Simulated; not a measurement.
# F5KAgCs2, PBE: a self-consistent calculation at fixed positions

Program: an electronic-structure code (development build), plane waves with its own PAW datasets. The cell is a crystal's, with a point defect. It was generated, and needn't be a real material.

## Input

Lengths are in Å, energies in eV and positions fractional. Keys for the starting density, mixing and convergence are left out.

```yaml
crystal:
  lattice:
    - [-0.019158, 4.540775, 4.508482]
    - [4.547806, 0.019217, 4.470107]
    - [4.576987, 4.531581, -0.009964]
  atoms:
    - { symbol: F, position: [0.805182, 0.206327, 0.237781] }
    - { symbol: F, position: [0.239427, 0.7262, 0.249067] }
    - { symbol: F, position: [0.726756, 0.263551, 0.74279] }
    - { symbol: F, position: [0.265462, 0.224321, 0.744144] }
    - { symbol: F, position: [0.75153, 0.758197, 0.22407] }
    - { symbol: K, position: [0.481452, 0.493808, 0.479869] }
    - { symbol: Ag, position: [0.015557, 0.997644, 0.958508] }
    - { symbol: Cs, position: [0.247349, 0.248591, 0.271853] }
    - { symbol: Cs, position: [0.745878, 0.767161, 0.738949] }
kpoints:
  mp_grid: { grid: [4, 4, 4], shift: [0.0, 0.5, 0.5] }
magnetization:
  spin_polarized: false
scf:
  occupations: { method: gaussian, width: 0.1271 }
  lower_state_search: "off"
hamiltonian:
  pseudopotentials: { kind: paw }
  xc: pbe
basis:
  ecutwfc: 420
```

## Result

- Free energy: -24515.9790 eV per cell, -2723.9977 eV per atom (its zero depends on the PAW datasets)
- Energy extrapolated to zero smearing: -24515.9472 eV per cell
- Valence electrons: 81
- k-points at the start of the run: 32
- Spin: not polarised

Electrons near each atom are the smooth valence density's integral over a sphere (radii in Å: F 0.96, K 1.40, Ag 1.40, Cs 1.40). The spheres may overlap, only waves up to 11 Å⁻¹ are summed, and the values aren't ionic charges.

| Atom | Electrons |
|---|---|
| F 1 | 6.67 |
| F 2 | 6.66 |
| F 3 | 6.64 |
| F 4 | 6.67 |
| F 5 | 6.63 |
| K 6 | 8.15 |
| Ag 7 | 17.80 |
| Cs 8 | 6.70 |
| Cs 9 | 6.69 |

Long-wave Fourier components of the smooth valence density, as its integral over the cell times exp(-iG·r), in electrons:

| h k l | d, Å | Re | Im |
|---|---|---|---|
| 1 0 0 | 5.257 | 10.1 | 3.95 |
| 0 0 1 | 5.243 | 8.40 | -3.35 |
| 1 1 1 | 5.228 | 10.4 | -5.75 |
| 0 1 0 | 5.198 | 11.4 | -6.51 |
| 0 1 1 | 4.572 | 30.4 | 6.77 |
| 1 0 1 | 4.527 | 17.4 | 1.43 |
| 1 1 0 | 4.494 | 17.7 | 1.32 |
| 1 0 -1 | 3.222 | 19.4 | 0.71 |
| 1 1 2 | 3.220 | 17.8 | 6.79 |
| 1 -1 0 | 3.213 | 20.5 | 0.65 |
| 2 1 1 | 3.199 | 7.81 | -2.68 |
| 1 2 1 | 3.188 | 19.0 | 2.35 |
| 0 1 -1 | 3.179 | 7.74 | -2.19 |
| 0 1 2 | 2.758 | 5.08 | 9.63 |

This state isn't known to be the ground state.
